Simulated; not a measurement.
# Ag4Sm4, r2SCAN +U: a self-consistent calculation at fixed positions

Program: an electronic-structure code (development build), plane waves with its own PAW datasets. The cell is strained, with displaced atoms. It was generated, and needn't be a real material.

## Input

Lengths are in Å, energies in eV and positions fractional. Keys for the starting density, mixing and convergence are left out.

```yaml
crystal:
  lattice:
    - [3.700056, 3.727448, -3.716491]
    - [-3.708921, 3.736507, 3.716684]
    - [3.724401, -0.004335, 3.7365]
  atoms:
    - { symbol: Ag, position: [0.991392, 0.001402, 0.098259] }
    - { symbol: Ag, position: [0.562087, 0.522708, 0.984996] }
    - { symbol: Ag, position: [0.748713, 0.252515, 0.510397] }
    - { symbol: Ag, position: [0.245064, 0.738258, 0.463387] }
    - { symbol: Sm, position: [0.281612, 0.284671, 0.47953] }
    - { symbol: Sm, position: [0.70009, 0.756035, 0.521297] }
    - { symbol: Sm, position: [0.481181, 0.029982, 0.972512] }
    - { symbol: Sm, position: [0.041458, 0.541977, 0.001379] }
kpoints:
  mp_grid: { grid: [3, 3, 4], shift: [0.5, 0.0, 0.5] }
magnetization:
  spin_polarized: true
scf:
  occupations: { method: fermi_dirac }
hamiltonian:
  pseudopotentials: { kind: paw }
  xc: r2scan
  hubbard:
    projectors: all-electron-ortho-atomic
    sites: [{ species: Sm, l: f, u_eff: 7.01 }]
basis:
  ecutwfc: 500
```

## Result

- Free energy: -63447.9258 eV per cell, -7930.9907 eV per atom (its zero depends on the PAW datasets)
- Energy extrapolated to zero smearing: -63447.8508 eV per cell
- Valence electrons: 140
- k-points at the start of the run: 18
- Spin: collinear
- Total spin moment of the cell: about 25.9 μB

Electrons near each atom are the smooth valence density's integral over a sphere (radii in Å: Ag 1.40, Sm 1.40). The spheres may overlap, only waves up to 11 Å⁻¹ are summed, and the values aren't ionic charges. The spin moments are the program's own, from other spheres that don't overlap.

| Atom | Electrons | Spin moment, μB |
|---|---|---|
| Ag 1 | 18.12 | 0.03 |
| Ag 2 | 18.18 | 0.03 |
| Ag 3 | 18.11 | 0.05 |
| Ag 4 | 18.19 | 0.03 |
| Sm 5 | 13.91 | 5.98 |
| Sm 6 | 13.93 | 5.95 |
| Sm 7 | 13.89 | 6.00 |
| Sm 8 | 13.89 | 5.95 |

Long-wave Fourier components of the smooth valence density, as its integral over the cell times exp(-iG·r), in electrons:

| h k l | d, Å | Re | Im |
|---|---|---|---|
| 0 1 0 | 6.088 | -3.53 | 3.53 |
| 1 0 0 | 6.078 | -5.51 | 2.02 |
| 0 0 1 | 5.276 | -2.64 | -8.57 |
| 1 -1 0 | 5.247 | -0.69 | -1.94 |
| 1 0 -1 | 3.990 | 10.5 | 14.4 |
| 0 1 1 | 3.988 | 2.39 | -4.55 |
| 0 1 -1 | 3.986 | -0.93 | 10.5 |
| 1 0 1 | 3.978 | -3.55 | -10.1 |
| 1 1 0 | 3.732 | 16.5 | 2.11 |
| 1 -1 -1 | 3.727 | 12.5 | -3.66 |
| 1 -1 1 | 3.714 | 14.8 | -16.3 |
| 1 -2 0 | 3.170 | 4.31 | 0.66 |
| 2 -1 0 | 3.166 | -4.75 | 13.7 |
| 1 1 -1 | 3.049 | -5.61 | 6.67 |

This state isn't known to be the ground state. An open f shell has many self-consistent states, and a run often ends in a higher one.
